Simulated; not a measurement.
# KCd4P3, PBE: a self-consistent calculation at fixed positions

Program: an electronic-structure code (development build), plane waves with its own PAW datasets. The cell is strained, with displaced atoms. It was generated, and needn't be a real material.

## Input

Lengths are in Å, energies in eV and positions fractional. Keys for the starting density, mixing and convergence are left out.

```yaml
crystal:
  lattice:
    - [4.214934, -0.038984, 0.020474]
    - [-2.141228, 3.776846, 0.014913]
    - [-2.063256, 1.350617, 11.716415]
  atoms:
    - { symbol: K, position: [0.508397, 0.519135, 0.482229] }
    - { symbol: Cd, position: [0.093696, 0.917324, 0.266316] }
    - { symbol: Cd, position: [0.912118, 0.113016, 0.740188] }
    - { symbol: Cd, position: [0.310317, 0.710258, 0.899104] }
    - { symbol: Cd, position: [0.687316, 0.309847, 0.100499] }
    - { symbol: P, position: [0.241496, 0.789426, 0.695986] }
    - { symbol: P, position: [0.762086, 0.196212, 0.325271] }
    - { symbol: P, position: [0.952771, 0.961798, 0.002831] }
kpoints:
  mp_grid: { grid: [5, 5, 2], shift: [0.0, 0.0, 0.0] }
magnetization:
  spin_polarized: false
scf:
  occupations: { method: fermi_dirac, width: 0.0737 }
  lower_state_search: "off"
hamiltonian:
  pseudopotentials: { kind: paw }
  xc: pbe
basis:
  ecutwfc: 420
```

## Result

- Free energy: -36823.6546 eV per cell, -4602.9568 eV per atom (its zero depends on the PAW datasets)
- Energy extrapolated to zero smearing: -36823.6521 eV per cell
- Valence electrons: 104
- k-points at the start of the run: 26
- Spin: not polarised

Electrons near each atom are the smooth valence density's integral over a sphere (radii in Å: K 1.40, Cd 1.40, P 1.39). The spheres may overlap, only waves up to 11 Å⁻¹ are summed, and the values aren't ionic charges.

| Atom | Electrons |
|---|---|
| K 1 | 7.88 |
| Cd 2 | 18.86 |
| Cd 3 | 18.88 |
| Cd 4 | 18.87 |
| Cd 5 | 18.75 |
| P 6 | 4.66 |
| P 7 | 4.58 |
| P 8 | 4.50 |

Long-wave Fourier components of the smooth valence density, as its integral over the cell times exp(-iG·r), in electrons:

| h k l | d, Å | Re | Im |
|---|---|---|---|
| 0 0 1 | 11.717 | 20.6 | -0.69 |
| 0 0 2 | 5.859 | -18.6 | 3.69 |
| 0 0 3 | 3.906 | -0.09 | -3.77 |
| 0 1 0 | 3.730 | 13.6 | -0.33 |
| 0 1 1 | 3.684 | -5.97 | 0.40 |
| 1 -1 -1 | 3.683 | 16.7 | 2.57 |
| 1 0 0 | 3.633 | 10.9 | 0.55 |
| 1 -1 0 | 3.626 | -8.07 | 0.07 |
| 1 0 -1 | 3.560 | -8.00 | -0.56 |
| 0 1 -1 | 3.438 | 1.87 | 0.53 |
| 1 -1 -2 | 3.411 | 8.11 | -1.35 |
| 1 0 1 | 3.387 | 1.40 | 1.38 |
| 0 1 2 | 3.332 | -55.3 | 4.94 |
| 1 -1 1 | 3.280 | -55.6 | -4.82 |

This state isn't known to be the ground state.
